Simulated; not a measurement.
# Be8B2Nd2Se2O2, PBE: a self-consistent calculation at fixed positions

Program: an electronic-structure code (development build), plane waves with its own PAW datasets. The cell is a stack of two films. It was generated, and needn't be a real material.

## Input

Lengths are in Å, energies in eV and positions fractional. Keys for the starting density, mixing and convergence are left out.

```yaml
crystal:
  lattice:
    - [3.641108, 0.076025, -0.108074]
    - [0.144828, 6.996339, 0.16917]
    - [-0.236202, 0.194083, 8.274664]
  atoms:
    - { symbol: Be, position: [0.595513, 0.106242, 0.098282] }
    - { symbol: Be, position: [0.106223, 0.097482, 0.286224] }
    - { symbol: Be, position: [0.064733, 0.594872, 0.099057] }
    - { symbol: Be, position: [0.600151, 0.630166, 0.296954] }
    - { symbol: B, position: [0.069711, 0.281285, 0.093938] }
    - { symbol: B, position: [0.584926, 0.948134, 0.290355] }
    - { symbol: Be, position: [0.58171, 0.4218, 0.094893] }
    - { symbol: Be, position: [0.096233, 0.405119, 0.29549] }
    - { symbol: Be, position: [0.094496, 0.809617, 0.291081] }
    - { symbol: Be, position: [0.611931, 0.804249, 0.100233] }
    - { symbol: Nd, position: [0.953687, 0.794702, 0.816514] }
    - { symbol: Nd, position: [0.458365, 0.411989, 0.555617] }
    - { symbol: Se, position: [0.945107, 0.237878, 0.8197] }
    - { symbol: Se, position: [0.451886, 0.97242, 0.553422] }
    - { symbol: O, position: [0.95523, 0.604013, 0.561378] }
    - { symbol: O, position: [0.453557, 0.596946, 0.82101] }
kpoints:
  mp_grid: { grid: [5, 3, 2], shift: [0.0, 0.5, 0.0] }
magnetization:
  spin_polarized: false
scf:
  occupations: { method: fermi_dirac }
  lower_state_search: "off"
hamiltonian:
  pseudopotentials: { kind: paw }
  xc: pbe
basis:
  ecutwfc: 420
```

## Result

- Free energy: -27786.1300 eV per cell, -1736.6331 eV per atom (its zero depends on the PAW datasets)
- Energy extrapolated to zero smearing: -27785.6265 eV per cell
- Valence electrons: 94
- k-points at the start of the run: 16
- Spin: not polarised

Electrons near each atom are the smooth valence density's integral over a sphere (radii in Å: Be 1.31, B 1.15, Nd 1.40, Se 1.40, O 0.95). The spheres may overlap, only waves up to 11 Å⁻¹ are summed, and the values aren't ionic charges.

| Atom | Electrons |
|---|---|
| Be 1 | 2.09 |
| Be 2 | 2.23 |
| Be 3 | 2.20 |
| Be 4 | 2.14 |
| B 5 | 2.84 |
| B 6 | 2.95 |
| Be 7 | 2.04 |
| Be 8 | 2.23 |
| Be 9 | 2.14 |
| Be 10 | 2.26 |
| Nd 11 | 11.62 |
| Nd 12 | 11.69 |
| Se 13 | 14.94 |
| Se 14 | 15.00 |
| O 15 | 5.60 |
| O 16 | 5.58 |

Long-wave Fourier components of the smooth valence density, as its integral over the cell times exp(-iG·r), in electrons:

| h k l | d, Å | Re | Im |
|---|---|---|---|
| 0 0 1 | 8.256 | -12.0 | 26.9 |
| 0 1 0 | 6.986 | 0.10 | -0.48 |
| 0 1 1 | 5.468 | -1.32 | -4.01 |
| 0 1 -1 | 5.207 | -2.97 | -0.71 |
| 0 0 2 | 4.128 | -0.26 | 0.33 |
| 1 0 0 | 3.634 | -0.03 | 0.97 |
| 0 1 2 | 3.634 | 0.59 | 0.21 |
| 0 2 0 | 3.493 | -0.67 | 5.07 |
| 0 1 -2 | 3.479 | -0.21 | 0.14 |
| 1 0 -1 | 3.402 | 22.0 | -1.83 |
| 1 1 0 | 3.283 | -3.50 | -3.89 |
| 0 2 1 | 3.275 | -21.2 | -16.4 |
| 1 0 1 | 3.255 | 15.7 | 13.6 |
| 1 -1 0 | 3.168 | -3.85 | 4.10 |

This state isn't known to be the ground state.
